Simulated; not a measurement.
# YBaFe2O5, a composed functional: a self-consistent calculation at fixed positions

Program: an electronic-structure code (development build), plane waves with its own PAW datasets. The cell is a slab in vacuum. It was generated, and needn't be a real material.

## Input

Lengths are in Å, energies in eV and positions fractional. Keys for the starting density, mixing and convergence are left out.

```yaml
crystal:
  lattice:
    - [7.587371, 0.0, 0.0]
    - [0.121125, 3.962073, 0.0]
    - [0.0, 0.0, 19.06239941]
  atoms:
    - { symbol: "Y", position: [0.512517, 0.088255, 0.54649795], spin: 0.0 }
    - { symbol: Ba, position: [0.003617, 0.964725, 0.54146866], spin: 0.0 }
    - { symbol: Fe, position: [0.280922, 0.452288, 0.44590399], spin: 4.0 }
    - { symbol: Fe, position: [0.712764, 0.528799, 0.45426563], spin: 4.0 }
    - { symbol: O, position: [0.043216, 0.452261, 0.47544819], spin: 0.0 }
    - { symbol: O, position: [0.341735, 0.460498, 0.55409601], spin: 0.0 }
    - { symbol: O, position: [0.680045, 0.575889, 0.54552932], spin: 0.0 }
    - { symbol: O, position: [0.332378, 0.022234, 0.45858711], spin: 0.0 }
    - { symbol: O, position: [0.678524, 0.025939, 0.46688642], spin: 0.0 }
kpoints:
  mp_grid: { grid: [3, 5, 1], shift: [0.0, 0.5, 0.0] }
magnetization:
  spin_polarized: true
scf:
  occupations: { method: cold, width: 0.1166 }
hamiltonian:
  pseudopotentials: { kind: paw }
  xc: { exchange: r2scan, correlation: pbe }
efield:
  axis: 3
  dipole_correction: true
basis:
  ecutwfc: 500
```

## Result

- Free energy: -21639.4557 eV per cell, -2404.3840 eV per atom (its zero depends on the PAW datasets)
- Energy extrapolated to zero smearing: -21639.4557 eV per cell
- Valence electrons: 83
- k-points at the start of the run: 8
- Spin: collinear
- Total spin moment of the cell: about 9.0 μB

Electrons near each atom are the smooth valence density's integral over a sphere (radii in Å: Y 1.40, Ba 1.40, Fe 1.40, O 0.95). The spheres may overlap, only waves up to 11 Å⁻¹ are summed, and the values aren't ionic charges. The spin moments are the program's own, from other spheres that don't overlap.

| Atom | Electrons | Spin moment, μB |
|---|---|---|
| Y 1 | 9.54 | 0.01 |
| Ba 2 | 7.47 | 0.00 |
| Fe 3 | 15.84 | 3.41 |
| Fe 4 | 15.79 | 3.19 |
| O 5 | 5.74 | 0.22 |
| O 6 | 5.75 | 0.19 |
| O 7 | 5.78 | 0.24 |
| O 8 | 5.76 | 0.24 |
| O 9 | 5.80 | 0.11 |

Long-wave Fourier components of the smooth valence density, as the integral over the cell of the density times exp(-iG·r), in electrons:

| h k l | d, Å | Re | Im |
|---|---|---|---|
| 0 0 1 | 19.062 | -78.7 | -4.24 |
| 0 0 2 | 9.531 | 66.7 | 8.25 |
| 1 0 0 | 7.584 | -13.1 | -0.57 |
| 1 0 1 | 7.047 | 11.1 | 0.11 |
| 1 0 -1 | 7.047 | 13.4 | 0.30 |
| 0 0 3 | 6.354 | -49.2 | -11.8 |
| 1 0 2 | 5.934 | -7.71 | 0.99 |
| 1 0 -2 | 5.934 | -11.9 | 0.56 |
| 1 0 3 | 4.870 | 3.61 | -2.47 |
| 1 0 -3 | 4.870 | 8.77 | -1.75 |
| 0 0 4 | 4.766 | 29.2 | 14.5 |
| 1 0 4 | 4.035 | 0.54 | 3.97 |
| 1 0 -4 | 4.035 | -4.55 | 2.92 |
| 0 1 0 | 3.962 | -18.4 | -5.97 |

This state isn't known to be the ground state.
